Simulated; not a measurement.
# In2Zr4N2, r2SCAN: a self-consistent calculation at fixed positions

Program: an electronic-structure code (development build), plane waves with its own PAW datasets. The cell is a known structure type with other elements put in, at an estimated volume. It was generated, and needn't be a real material.

## Input

Lengths are in Å, energies in eV and positions fractional. Keys for the starting density, mixing and convergence are left out.

```yaml
crystal:
  lattice:
    - [3.284902, 0.0, 0.0]
    - [1.642451, -9.395265, 0.0]
    - [0.0, 0.0, -4.621369]
  atoms:
    - { symbol: In, position: [0.03863, 0.92274, 0.75] }
    - { symbol: In, position: [0.96137, 0.07726, 0.25] }
    - { symbol: Zr, position: [0.21876, 0.56248, 0.75] }
    - { symbol: Zr, position: [0.78124, 0.43752, 0.25] }
    - { symbol: "N", position: [0.80094, 0.39812, 0.75] }
    - { symbol: "N", position: [0.19906, 0.60188, 0.25] }
    - { symbol: Zr, position: [0.37994, 0.24012, 0.75] }
    - { symbol: Zr, position: [0.62006, 0.75988, 0.25] }
kpoints:
  mp_grid: { grid: [6, 2, 4], shift: [0.0, 0.5, 0.0] }
magnetization:
  spin_polarized: false
scf:
  occupations: { method: fermi_dirac, width: 0.021 }
  lower_state_search: "off"
hamiltonian:
  pseudopotentials: { kind: paw }
  xc: r2scan
basis:
  ecutwfc: 500
```

## Result

- Free energy: -28782.0814 eV per cell, -3597.7602 eV per atom (its zero depends on the PAW datasets)
- Energy extrapolated to zero smearing: -28782.0765 eV per cell
- Valence electrons: 84
- k-points at the start of the run: 18
- Spin: not polarised

Electrons near each atom are the smooth valence density's integral over a sphere (radii in Å: In 1.40, Zr 1.40, N 1.02). The spheres may overlap, only waves up to 11 Å⁻¹ are summed, and the values aren't ionic charges.

| Atom | Electrons |
|---|---|
| In 1 | 11.61 |
| In 2 | 11.61 |
| Zr 3 | 10.25 |
| Zr 4 | 10.25 |
| N 5 | 5.01 |
| N 6 | 5.01 |
| Zr 7 | 10.09 |
| Zr 8 | 10.09 |

Long-wave Fourier components of the smooth valence density, as the integral over the cell of the density times exp(-iG·r), in electrons:

| h k l | d, Å | Re | Im |
|---|---|---|---|
| 0 1 0 | 9.395 | -5.20 | 0.00 |
| 0 2 0 | 4.698 | 8.96 | 0.00 |
| 0 1 1 | 4.147 | 5.77 | 0.00 |
| 0 1 -1 | 4.147 | -5.77 | 0.00 |
| 0 2 1 | 3.294 | -9.71 | 0.00 |
| 0 2 -1 | 3.294 | 9.71 | 0.00 |
| 1 0 0 | 3.236 | 11.2 | 0.00 |
| 1 1 0 | 3.236 | 11.2 | 0.00 |
| 0 3 0 | 3.132 | -2.80 | 0.00 |
| 1 2 0 | 2.909 | 6.61 | 0.00 |
| 1 -1 0 | 2.909 | 6.61 | 0.00 |
| 1 0 1 | 2.651 | 14.1 | 0.00 |
| 1 0 -1 | 2.651 | -14.1 | 0.00 |
| 1 1 1 | 2.651 | -14.1 | 0.00 |

This state isn't known to be the ground state.
